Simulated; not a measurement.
# Ir4Nb4, PBE with spin-orbit coupling: a self-consistent calculation at fixed positions

Program: an electronic-structure code (development build), plane waves with its own PAW datasets. The cell is strained, with displaced atoms. It was generated, and needn't be a real material.

## Input

Lengths are in Å, energies in eV and positions fractional. Keys for the starting density, mixing and convergence are left out.

```yaml
crystal:
  lattice:
    - [4.123911, 0.002905, -0.00327]
    - [0.002905, 4.12627, 0.000441]
    - [-0.006273, 0.000847, 7.932463]
  atoms:
    - { symbol: Ir, position: [0.995214, 0.03216, 0.011531] }
    - { symbol: Ir, position: [0.988463, 0.069858, 0.507047] }
    - { symbol: Nb, position: [0.030089, 0.551121, 0.252257] }
    - { symbol: Nb, position: [0.982218, 0.499079, 0.773725] }
    - { symbol: Nb, position: [0.461618, 0.996978, 0.275779] }
    - { symbol: Nb, position: [0.467438, 0.000521, 0.744877] }
    - { symbol: Ir, position: [0.404091, 0.50965, 0.993724] }
    - { symbol: Ir, position: [0.4418, 0.552831, 0.528275] }
kpoints:
  mp_grid: { grid: [5, 4, 3], shift: [0.0, 0.5, 0.0] }
magnetization:
  noncollinear: true
  spin_orbit: true
scf:
  occupations: { method: fermi_dirac }
hamiltonian:
  pseudopotentials: { kind: paw_fr }
  xc: pbe
basis:
  ecutwfc: 420
```

## Result

- Free energy: -66084.1132 eV per cell, -8260.5142 eV per atom (its zero depends on the PAW datasets)
- Energy extrapolated to zero smearing: -66083.9855 eV per cell
- Valence electrons: 120
- k-points at the start of the run: 30
- Spin: spinor wavefunctions, with every site's spin moment under 0.01 μB

Electrons near each atom are the smooth valence density's integral over a sphere (radii in Å: Ir 1.40, Nb 1.40). The spheres may overlap, only waves up to 11 Å⁻¹ are summed, and the values aren't ionic charges.

| Atom | Electrons |
|---|---|
| Ir 1 | 16.05 |
| Ir 2 | 16.05 |
| Nb 3 | 11.52 |
| Nb 4 | 11.58 |
| Nb 5 | 11.45 |
| Nb 6 | 11.51 |
| Ir 7 | 16.16 |
| Ir 8 | 16.11 |

Long-wave Fourier components of the smooth valence density, as its integral over the cell times exp(-iG·r), in electrons:

| h k l | d, Å | Re | Im |
|---|---|---|---|
| 0 0 1 | 7.933 | -0.49 | 2.96 |
| 0 1 0 | 4.126 | -0.28 | -0.07 |
| 1 0 0 | 4.124 | 3.30 | -15.2 |
| 0 0 2 | 3.966 | 14.3 | -1.16 |
| 1 0 -1 | 3.661 | 5.55 | 0.33 |
| 0 1 1 | 3.661 | -0.44 | -3.53 |
| 0 1 -1 | 3.660 | -4.83 | 2.53 |
| 1 0 1 | 3.657 | 2.03 | -5.31 |
| 1 1 0 | 2.919 | 11.5 | -0.39 |
| 1 -1 0 | 2.915 | 6.97 | 14.9 |
| 1 0 -2 | 2.861 | 2.91 | -4.96 |
| 0 1 2 | 2.860 | -0.03 | -4.69 |
| 0 1 -2 | 2.859 | -0.65 | -4.36 |
| 1 0 2 | 2.856 | 2.06 | -3.45 |

This state isn't known to be the ground state.
